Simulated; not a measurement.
# Mg2NiSnTeI, r2SCAN: a self-consistent calculation at fixed positions

Program: an electronic-structure code (development build), plane waves with its own PAW datasets. The cell is a stack of two films. It was generated, and needn't be a real material.

## Input

Lengths are in Å, energies in eV and positions fractional. Keys for the starting density, mixing and convergence are left out.

```yaml
crystal:
  lattice:
    - [4.727285, 0.032209, -0.017041]
    - [2.335748, -4.100421, -0.007429]
    - [-0.030743, -0.002275, 8.542799]
  atoms:
    - { symbol: Mg, position: [0.467118, 0.316873, 0.235642] }
    - { symbol: Mg, position: [0.85475, 0.594317, 0.043842] }
    - { symbol: Ni, position: [0.148971, 0.918175, 0.164995] }
    - { symbol: Sn, position: [0.783541, 0.600395, 0.349386] }
    - { symbol: Te, position: [0.273214, 0.627146, 0.748022] }
    - { symbol: I, position: [0.954425, 0.315944, 0.5865] }
kpoints:
  mp_grid: { grid: [5, 5, 2], shift: [0.5, 0.5, 0.0] }
magnetization:
  spin_polarized: false
scf:
  occupations: { method: gaussian, width: 0.2286 }
  lower_state_search: "off"
hamiltonian:
  pseudopotentials: { kind: paw }
  xc: r2scan
basis:
  ecutwfc: 500
```

## Result

- Free energy: -30255.2033 eV per cell, -5042.5339 eV per atom (its zero depends on the PAW datasets)
- Energy extrapolated to zero smearing: -30255.1537 eV per cell
- Valence electrons: 85
- k-points at the start of the run: 26
- Spin: not polarised

Electrons near each atom are the smooth valence density's integral over a sphere (radii in Å: Mg 1.40, Ni 1.38, Sn 1.40, Te 1.40, I 1.40). The spheres may overlap, only waves up to 11 Å⁻¹ are summed, and the values aren't ionic charges.

| Atom | Electrons |
|---|---|
| Mg 1 | 8.99 |
| Mg 2 | 8.81 |
| Ni 3 | 17.28 |
| Sn 4 | 12.59 |
| Te 5 | 14.05 |
| I 6 | 15.26 |

Long-wave Fourier components of the smooth valence density, as its integral over the cell times exp(-iG·r), in electrons:

| h k l | d, Å | Re | Im |
|---|---|---|---|
| 0 0 1 | 8.543 | -2.44 | -14.3 |
| 0 0 2 | 4.271 | -18.1 | -21.1 |
| 1 0 0 | 4.123 | 18.6 | -5.93 |
| 0 1 0 | 4.116 | -17.9 | 7.76 |
| 1 1 0 | 4.075 | 8.60 | -13.2 |
| 1 0 -1 | 3.723 | -9.10 | -9.79 |
| 0 1 1 | 3.709 | 11.6 | 2.94 |
| 0 1 -1 | 3.708 | 6.07 | 23.1 |
| 1 0 1 | 3.704 | 4.03 | -7.47 |
| 1 1 -1 | 3.687 | 9.51 | 6.39 |
| 1 1 1 | 3.670 | 1.29 | 11.5 |
| 1 0 -2 | 2.976 | 24.0 | 34.3 |
| 0 1 2 | 2.965 | -6.73 | -15.2 |
| 0 1 -2 | 2.963 | 4.59 | 3.10 |

This state isn't known to be the ground state.
